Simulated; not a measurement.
# CH4, r2SCAN: a self-consistent calculation at fixed positions

Program: an electronic-structure code (development build), plane waves with its own PAW datasets. The system is an isolated atom, molecule or cluster in a periodic box.

## Input

Lengths are in Å, energies in eV and positions fractional. Keys for the starting density, mixing and convergence are left out.

```yaml
crystal:
  lattice:
    - [13.109824, 0.0, 0.0]
    - [0.0, 13.121359, 0.0]
    - [0.0, 0.0, 13.175836]
  atoms:
    - { symbol: C, position: [0.484555975, 0.518024496, 0.501989232] }
    - { symbol: H, position: [0.438796803, 0.540619843, 0.563401627] }
    - { symbol: H, position: [0.561203197, 0.530260693, 0.517812843] }
    - { symbol: H, position: [0.462346169, 0.561588951, 0.436598373] }
    - { symbol: H, position: [0.471627968, 0.438411049, 0.48749121] }
kpoints:
  mp_grid: { grid: [1, 1, 1], shift: [0.0, 0.0, 0.0] }
magnetization:
  spin_polarized: false
scf:
  occupations: { method: fermi_dirac, width: 0.0673 }
  lower_state_search: "off"
hamiltonian:
  pseudopotentials: { kind: paw }
  xc: r2scan
basis:
  ecutwfc: 500
```

## Result

- Free energy: -316.6206 eV per cell, -63.3241 eV per atom (its zero depends on the PAW datasets)
- Energy extrapolated to zero smearing: -316.6206 eV per cell
- Valence electrons: 8
- k-points at the start of the run: 1
- Spin: not polarised

Electrons near each atom are the smooth valence density's integral over a sphere (radii in Å: C 1.06, H 0.66). The spheres may overlap, only waves up to 11 Å⁻¹ are summed, and the values aren't ionic charges.

| Atom | Electrons |
|---|---|
| C 1 | 4.74 |
| H 2 | 0.93 |
| H 3 | 0.94 |
| H 4 | 0.90 |
| H 5 | 0.89 |

Long-wave Fourier components of the smooth valence density, as its integral over the cell times exp(-iG·r), in electrons:

| h k l | d, Å | Re | Im |
|---|---|---|---|
| 0 0 1 | 13.176 | -7.65 | 0.08 |
| 0 1 0 | 13.121 | -7.59 | 0.87 |
| 1 0 0 | 13.110 | -7.60 | -0.78 |
| 0 1 1 | 9.297 | 7.25 | -0.90 |
| 0 1 -1 | 9.297 | 7.27 | -0.71 |
| 1 0 1 | 9.293 | 7.28 | 0.66 |
| 1 0 -1 | 9.293 | 7.27 | 0.78 |
| 1 1 0 | 9.274 | 7.30 | -0.09 |
| 1 -1 0 | 9.274 | 7.13 | 1.54 |
| 1 1 1 | 7.584 | -6.98 | 0.16 |
| 1 1 -1 | 7.584 | -6.97 | 0.01 |
| 1 -1 1 | 7.584 | -6.84 | -1.35 |
| 1 -1 -1 | 7.584 | -6.82 | -1.50 |
| 0 0 2 | 6.588 | 6.68 | -0.15 |

This state isn't known to be the ground state.
